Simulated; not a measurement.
# Br2Li2O10H8Tl6K6, PBE: a self-consistent calculation at fixed positions

Program: an electronic-structure code (development build), plane waves with its own PAW datasets. The cell is a stack of two films. It was generated, and needn't be a real material.

## Input

Lengths are in Å, energies in eV and positions fractional. Keys for the starting density, mixing and convergence are left out.

```yaml
crystal:
  lattice:
    - [6.529814, 0.056513, -0.018834]
    - [1.556144, -5.659491, 0.022313]
    - [-0.048433, -0.07826, 16.798394]
  atoms:
    - { symbol: Br, position: [0.697148, 0.974379, 0.021692] }
    - { symbol: Br, position: [0.291814, 0.563862, 0.104635] }
    - { symbol: Li, position: [0.667613, 0.211452, 0.162155] }
    - { symbol: Li, position: [0.750981, 0.684008, 0.240214] }
    - { symbol: O, position: [0.924547, 0.937069, 0.206047] }
    - { symbol: O, position: [0.490866, 0.960024, 0.198867] }
    - { symbol: O, position: [0.824904, 0.481431, 0.136227] }
    - { symbol: O, position: [0.596031, 0.416935, 0.263897] }
    - { symbol: H, position: [0.965868, 0.981072, 0.250317] }
    - { symbol: H, position: [0.440743, 0.907416, 0.150021] }
    - { symbol: H, position: [0.765361, 0.639452, 0.108505] }
    - { symbol: H, position: [0.225764, 0.901885, 0.011346] }
    - { symbol: H, position: [0.97066, 0.437338, 0.132119] }
    - { symbol: H, position: [0.444342, 0.442498, 0.266316] }
    - { symbol: H, position: [0.037858, 0.883509, 0.174355] }
    - { symbol: H, position: [0.374356, 0.008982, 0.22846] }
    - { symbol: Tl, position: [0.863321, 0.624911, 0.505141] }
    - { symbol: Tl, position: [0.908754, 0.472284, 0.725376] }
    - { symbol: Tl, position: [0.959593, 0.3094, 0.948303] }
    - { symbol: Tl, position: [0.128894, 0.290044, 0.345878] }
    - { symbol: Tl, position: [0.169593, 0.130999, 0.567119] }
    - { symbol: Tl, position: [0.225143, 0.97171, 0.787955] }
    - { symbol: K, position: [0.658833, 0.19721, 0.452834] }
    - { symbol: K, position: [0.703357, 0.036971, 0.673229] }
    - { symbol: K, position: [0.746297, 0.874646, 0.897641] }
    - { symbol: K, position: [0.334028, 0.722719, 0.395169] }
    - { symbol: K, position: [0.384278, 0.562744, 0.619145] }
    - { symbol: K, position: [0.430755, 0.404117, 0.840826] }
    - { symbol: O, position: [0.738992, 0.494136, 0.366833] }
    - { symbol: O, position: [0.791803, 0.332403, 0.591546] }
    - { symbol: O, position: [0.834827, 0.18291, 0.810984] }
    - { symbol: O, position: [0.244318, 0.422359, 0.479792] }
    - { symbol: O, position: [0.291796, 0.267833, 0.702781] }
    - { symbol: O, position: [0.339538, 0.10543, 0.92274] }
kpoints:
  mp_grid: { grid: [3, 3, 1], shift: [0.0, 0.5, 0.0] }
magnetization:
  spin_polarized: false
scf:
  occupations: { method: fermi_dirac }
  lower_state_search: "off"
hamiltonian:
  pseudopotentials: { kind: paw }
  xc: pbe
basis:
  ecutwfc: 420
```

## Result

- Free energy: -89666.9870 eV per cell, -2637.2643 eV per atom (its zero depends on the PAW datasets)
- Energy extrapolated to zero smearing: -89666.8940 eV per cell
- Valence electrons: 220
- k-points at the start of the run: 5
- Spin: not polarised

Electrons near each atom are the smooth valence density's integral over a sphere (radii in Å: Br 1.40, Li 1.40, O 0.95, H 0.66, Tl 1.40, K 1.40). The spheres may overlap, only waves up to 11 Å⁻¹ are summed, and the values aren't ionic charges.

| Atom | Electrons |
|---|---|
| Br 1 | 6.34 |
| Br 2 | 6.00 |
| Li 3 | 2.93 |
| Li 4 | 2.92 |
| O 5 | 6.18 |
| O 6 | 6.08 |
| O 7 | 6.02 |
| O 8 | 5.75 |
| H 9 | 1.41 |
| H 10 | 1.05 |
| H 11 | 0.92 |
| H 12 | 0.42 |
| H 13 | 1.18 |
| H 14 | 1.08 |
| H 15 | 1.23 |
| H 16 | 1.26 |
| Tl 17 | 11.26 |
| Tl 18 | 11.26 |
| Tl 19 | 11.19 |
| Tl 20 | 11.20 |
| Tl 21 | 11.26 |
| Tl 22 | 11.25 |
| K 23 | 7.93 |
| K 24 | 7.94 |
| K 25 | 8.31 |
| K 26 | 7.90 |
| K 27 | 7.93 |
| K 28 | 7.91 |
| O 29 | 5.43 |
| O 30 | 5.54 |
| O 31 | 5.53 |
| O 32 | 5.53 |
| O 33 | 5.53 |
| O 34 | 5.42 |

Long-wave Fourier components of the smooth valence density, as its integral over the cell times exp(-iG·r), in electrons:

| h k l | d, Å | Re | Im |
|---|---|---|---|
| 0 0 1 | 16.798 | -17.3 | 16.4 |
| 0 0 2 | 8.399 | -6.29 | 5.31 |
| 1 0 0 | 6.311 | 11.4 | 9.50 |
| 1 0 -1 | 5.923 | -10.7 | 1.02 |
| 1 0 1 | 5.892 | 5.24 | 18.0 |
| 0 1 0 | 5.673 | -12.0 | -35.6 |
| 0 0 3 | 5.599 | -13.0 | 5.08 |
| 0 1 1 | 5.390 | 38.4 | 16.5 |
| 0 1 -1 | 5.359 | 5.98 | -5.68 |
| 1 0 -2 | 5.065 | -0.68 | 1.63 |
| 1 0 2 | 5.026 | 14.0 | 1.65 |
| 1 1 0 | 4.889 | -12.1 | -18.2 |
| 0 1 2 | 4.721 | 2.41 | 2.39 |
| 1 1 1 | 4.697 | 0.96 | 0.52 |

This state isn't known to be the ground state.
